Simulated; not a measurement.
# K2I6, r2SCANh: a self-consistent calculation at fixed positions

Program: an electronic-structure code (development build), plane waves with its own PAW datasets. The cell is a known structure type with other elements put in, at an estimated volume. It was generated, and needn't be a real material.

## Input

Lengths are in Å, energies in eV and positions fractional. Keys for the starting density, mixing and convergence are left out.

```yaml
crystal:
  lattice:
    - [3.821782, 6.619521, 0.0]
    - [-3.821782, 6.619521, 0.0]
    - [0.0, -4.413014, 7.119009]
  atoms:
    - { symbol: K, position: [0.182, 0.182, 0.546] }
    - { symbol: K, position: [0.818, 0.818, 0.454] }
    - { symbol: I, position: [0.422, 0.0785, 0.2415] }
    - { symbol: I, position: [0.741, 0.422, 0.2415] }
    - { symbol: I, position: [0.0785, 0.741, 0.2415] }
    - { symbol: I, position: [0.578, 0.9215, 0.7585] }
    - { symbol: I, position: [0.259, 0.578, 0.7585] }
    - { symbol: I, position: [0.9215, 0.259, 0.7585] }
kpoints:
  mp_grid: { grid: [2, 2, 2], shift: [0, 0, 0] }
magnetization:
  spin_polarized: false
scf:
  occupations: { method: fermi_dirac }
hamiltonian:
  pseudopotentials: { kind: paw }
  xc: r2scanh
basis:
  ecutwfc: 500
```

## Result

The hybrid ran on the mesh above. Its free energy and density were then corrected to a 3×3×3 mesh, by adding the change that an r2SCAN run showed between the two meshes.

- Free energy: -48253.6151 eV per cell, -6031.7019 eV per atom (its zero depends on the PAW datasets)
- Valence electrons: 120
- k-points at the start of the run: 4
- Spin: not polarised

Electrons near each atom are the smooth valence density's integral over a sphere (radii in Å: K 1.40, I 1.40). The spheres may overlap, only waves up to 11 Å⁻¹ are summed, and the values aren't ionic charges.

| Atom | Electrons |
|---|---|
| K 1 | 7.98 |
| K 2 | 7.98 |
| I 3 | 14.98 |
| I 4 | 14.98 |
| I 5 | 14.98 |
| I 6 | 14.98 |
| I 7 | 14.98 |
| I 8 | 14.98 |

Long-wave Fourier components of the smooth valence density, as its integral over the cell times exp(-iG·r), in electrons:

| h k l | d, Å | Re | Im |
|---|---|---|---|
| 0 0 1 | 7.119 | -10.1 | 0.00 |
| 1 0 0 | 6.323 | 4.54 | 0.00 |
| 1 1 -1 | 6.323 | 4.54 | 0.00 |
| 0 1 0 | 6.323 | 4.54 | 0.00 |
| 0 1 -1 | 5.626 | -11.2 | 0.00 |
| 1 0 -1 | 5.626 | -11.2 | 0.00 |
| 1 1 0 | 5.626 | -11.2 | 0.00 |
| 1 0 1 | 4.156 | -0.46 | 0.00 |
| 0 1 1 | 4.156 | -0.46 | 0.00 |
| 1 1 -2 | 4.156 | -0.46 | 0.00 |
| 2 1 -1 | 3.822 | -23.9 | 0.00 |
| 1 -1 0 | 3.822 | -23.9 | 0.00 |
| 1 2 -1 | 3.822 | -23.9 | 0.00 |
| 1 0 -2 | 3.589 | 11.0 | 0.00 |

This state isn't known to be the ground state.
